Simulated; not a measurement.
# Sb8La4Zn4, PBE: a self-consistent calculation at fixed positions

Program: an electronic-structure code (development build), plane waves with its own PAW datasets. The cell is a slab in vacuum. It was generated, and needn't be a real material.

## Input

Lengths are in Å, energies in eV and positions fractional. Keys for the starting density, mixing and convergence are left out.

```yaml
crystal:
  lattice:
    - [4.376966, 0.0, 0.0]
    - [0.19488, -23.259266, 0.0]
    - [0.0, 0.0, 16.759992]
  atoms:
    - { symbol: Sb, position: [0.29921, 0.320401, 0.185648] }
    - { symbol: Sb, position: [0.775105, 0.176131, 0.057141] }
    - { symbol: Sb, position: [0.289706, 0.829031, 0.18973] }
    - { symbol: Sb, position: [0.769292, 0.674342, 0.085102] }
    - { symbol: Sb, position: [0.281, 0.991394, 0.051318] }
    - { symbol: Sb, position: [0.77545, 0.50258, 0.183878] }
    - { symbol: Sb, position: [0.224533, 0.506477, 0.086247] }
    - { symbol: Sb, position: [0.737679, 0.004325, 0.211813] }
    - { symbol: La, position: [0.227518, 0.11151, 0.190079] }
    - { symbol: La, position: [0.725177, 0.374876, 0.060776] }
    - { symbol: La, position: [0.245132, 0.618995, 0.20245] }
    - { symbol: La, position: [0.78512, 0.886583, 0.069277] }
    - { symbol: Zn, position: [0.269814, 0.244941, 0.050185] }
    - { symbol: Zn, position: [0.73743, 0.245426, 0.193656] }
    - { symbol: Zn, position: [0.23287, 0.744583, 0.077534] }
    - { symbol: Zn, position: [0.780768, 0.74982, 0.191817] }
kpoints:
  mp_grid: { grid: [4, 1, 1], shift: [0.5, 0.5, 0.0] }
magnetization:
  spin_polarized: false
scf:
  occupations: { method: fermi_dirac }
  lower_state_search: "off"
hamiltonian:
  pseudopotentials: { kind: paw }
  xc: pbe
basis:
  ecutwfc: 420
```

## Result

- Free energy: -90152.1065 eV per cell, -5634.5067 eV per atom (its zero depends on the PAW datasets)
- Energy extrapolated to zero smearing: -90151.8734 eV per cell
- Valence electrons: 212
- k-points at the start of the run: 2
- Spin: not polarised

Electrons near each atom are the smooth valence density's integral over a sphere (radii in Å: Sb 1.40, La 1.40, Zn 1.40). The spheres may overlap, only waves up to 11 Å⁻¹ are summed, and the values aren't ionic charges.

| Atom | Electrons |
|---|---|
| Sb 1 | 13.13 |
| Sb 2 | 13.09 |
| Sb 3 | 13.09 |
| Sb 4 | 13.22 |
| Sb 5 | 12.97 |
| Sb 6 | 13.18 |
| Sb 7 | 13.17 |
| Sb 8 | 12.96 |
| La 9 | 8.11 |
| La 10 | 8.13 |
| La 11 | 8.19 |
| La 12 | 8.15 |
| Zn 13 | 11.08 |
| Zn 14 | 11.07 |
| Zn 15 | 11.15 |
| Zn 16 | 11.17 |

Long-wave Fourier components of the smooth valence density, as the integral over the cell of the density times exp(-iG·r), in electrons:

| h k l | d, Å | Re | Im |
|---|---|---|---|
| 0 1 0 | 23.259 | 1.81 | 0.57 |
| 0 0 1 | 16.760 | 130 | -139 |
| 0 1 1 | 13.598 | 5.17 | -0.40 |
| 0 1 -1 | 13.598 | -4.14 | -3.49 |
| 0 2 0 | 11.630 | -19.1 | -3.05 |
| 0 2 1 | 9.555 | -15.3 | 9.37 |
| 0 2 -1 | 9.555 | -12.6 | -14.2 |
| 0 0 2 | 8.380 | -9.97 | -135 |
| 0 1 2 | 7.884 | 8.00 | 0.17 |
| 0 1 -2 | 7.884 | -2.71 | -13.8 |
| 0 3 0 | 7.753 | 1.59 | 6.64 |
| 0 3 1 | 7.037 | 0.96 | 5.25 |
| 0 3 -1 | 7.037 | -2.01 | 6.42 |
| 0 2 2 | 6.799 | -3.69 | 12.5 |

This state isn't known to be the ground state.
